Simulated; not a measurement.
# MgCl2, a composed functional: a self-consistent calculation at fixed positions

Program: an electronic-structure code (development build), plane waves with its own PAW datasets. The cell is a known structure type with other elements put in, at an estimated volume. It was generated, and needn't be a real material.

## Input

Lengths are in Å, energies in eV and positions fractional. Keys for the starting density, mixing and convergence are left out.

```yaml
crystal:
  lattice:
    - [3.663986, 0.0, 0.0]
    - [-1.831993, 3.173108, 0.0]
    - [0.0, 0.0, 6.020093]
  atoms:
    - { symbol: Mg, position: [0.0, 0.0, 0.0] }
    - { symbol: Cl, position: [0.33333, 0.66667, 0.25] }
    - { symbol: Cl, position: [0.66667, 0.33333, 0.75] }
kpoints:
  mp_grid: { grid: [6, 6, 3], shift: [0.0, 0.0, 0.0] }
magnetization:
  spin_polarized: false
scf:
  occupations: { method: fermi_dirac }
  lower_state_search: "off"
hamiltonian:
  pseudopotentials: { kind: paw }
  xc: { exchange: r2scan, correlation: pbe }
basis:
  ecutwfc: 500
```

## Result

- Free energy: -4100.1242 eV per cell, -1366.7081 eV per atom (its zero depends on the PAW datasets)
- Energy extrapolated to zero smearing: -4100.1242 eV per cell
- Valence electrons: 24
- k-points at the start of the run: 17
- Spin: not polarised

Electrons near each atom are the smooth valence density's integral over a sphere (radii in Å: Mg 1.40, Cl 1.28). The spheres may overlap, only waves up to 11 Å⁻¹ are summed, and the values aren't ionic charges.

| Atom | Electrons |
|---|---|
| Mg 1 | 8.80 |
| Cl 2 | 6.27 |
| Cl 3 | 6.27 |

Long-wave Fourier components of the smooth valence density, as its integral over the cell times exp(-iG·r), in electrons:

| h k l | d, Å | Re | Im |
|---|---|---|---|
| 0 0 1 | 6.020 | 8.72 | 0.00 |
| 0 1 0 | 3.173 | 3.36 | 0.00 |
| 1 0 0 | 3.173 | 3.36 | 0.00 |
| 1 -1 0 | 3.173 | 3.36 | 0.00 |
| 0 0 2 | 3.010 | -0.04 | 0.00 |
| 0 1 1 | 2.807 | 12.3 | 0.00 |
| 0 1 -1 | 2.807 | 1.26 | 0.00 |
| 1 0 1 | 2.807 | 1.26 | 0.00 |
| 1 0 -1 | 2.807 | 12.3 | 0.00 |
| 1 -1 1 | 2.807 | 12.3 | 0.00 |
| 1 -1 -1 | 2.807 | 1.26 | 0.00 |
| 0 1 2 | 2.184 | 8.03 | 0.00 |
| 0 1 -2 | 2.184 | 7.76 | 0.00 |
| 1 0 2 | 2.184 | 7.76 | 0.00 |

This state isn't known to be the ground state.
